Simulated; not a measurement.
# KAg2S4P, a composed functional: a self-consistent calculation at fixed positions

Program: an electronic-structure code (development build), plane waves with its own PAW datasets. The cell is a known structure type with other elements put in, at an estimated volume. It was generated, and needn't be a real material.

## Input

Lengths are in Å, energies in eV and positions fractional. Keys for the starting density, mixing and convergence are left out.

```yaml
crystal:
  lattice:
    - [-3.33716, 3.33716, 4.089305]
    - [3.33716, -3.33716, 4.089305]
    - [3.33716, 3.33716, -4.089305]
  atoms:
    - { symbol: K, position: [0.0, 0.0, 0.0] }
    - { symbol: Ag, position: [0.75, 0.25, 0.5] }
    - { symbol: Ag, position: [0.25, 0.75, 0.5] }
    - { symbol: S, position: [0.857, 0.459, 0.0] }
    - { symbol: S, position: [0.541, 0.541, 0.398] }
    - { symbol: S, position: [0.459, 0.857, 0.0] }
    - { symbol: S, position: [0.143, 0.143, 0.602] }
    - { symbol: P, position: [0.5, 0.5, 0.0] }
kpoints:
  mp_grid: { grid: [4, 4, 4], shift: [0.0, 0.0, 0.0] }
magnetization:
  spin_polarized: false
scf:
  occupations: { method: fermi_dirac }
  lower_state_search: "off"
hamiltonian:
  pseudopotentials: { kind: paw }
  xc:
    exchange: { pbe: { weight: 1.0, kappa: 0.673, mu: 0.1795 } }
    correlation: pbesol
basis:
  ecutwfc: 420
```

## Result

- Free energy: -20998.1000 eV per cell, -2624.7625 eV per atom (its zero depends on the PAW datasets)
- Energy extrapolated to zero smearing: -20998.0886 eV per cell
- Valence electrons: 76
- k-points at the start of the run: 13
- Spin: not polarised

Electrons near each atom are the smooth valence density's integral over a sphere (radii in Å: K 1.40, Ag 1.40, S 1.32, P 1.39). The spheres may overlap, only waves up to 11 Å⁻¹ are summed, and the values aren't ionic charges.

| Atom | Electrons |
|---|---|
| K 1 | 7.86 |
| Ag 2 | 18.08 |
| Ag 3 | 18.08 |
| S 4 | 5.29 |
| S 5 | 5.29 |
| S 6 | 5.29 |
| S 7 | 5.29 |
| P 8 | 4.52 |

Long-wave Fourier components of the smooth valence density, as its integral over the cell times exp(-iG·r), in electrons:

| h k l | d, Å | Re | Im |
|---|---|---|---|
| 0 1 0 | 5.171 | 0.63 | 0.00 |
| 0 1 -1 | 5.171 | 0.63 | 0.00 |
| 1 0 0 | 5.171 | 0.63 | 0.00 |
| 1 0 -1 | 5.171 | 0.63 | 0.00 |
| 0 0 1 | 4.720 | -20.1 | 0.00 |
| 1 -1 0 | 4.720 | -20.1 | 0.00 |
| 1 1 -1 | 4.089 | -27.1 | 0.00 |
| 1 -1 1 | 3.337 | 24.7 | 0.00 |
| 1 -1 -1 | 3.337 | 24.7 | 0.00 |
| 0 2 -1 | 3.091 | 32.2 | 9.03 |
| 1 1 0 | 3.091 | 32.2 | -9.03 |
| 1 1 -2 | 3.091 | 32.2 | -9.03 |
| 2 0 -1 | 3.091 | 32.2 | 9.03 |
| 0 1 1 | 2.804 | 4.61 | 4.52 |

This state isn't known to be the ground state.
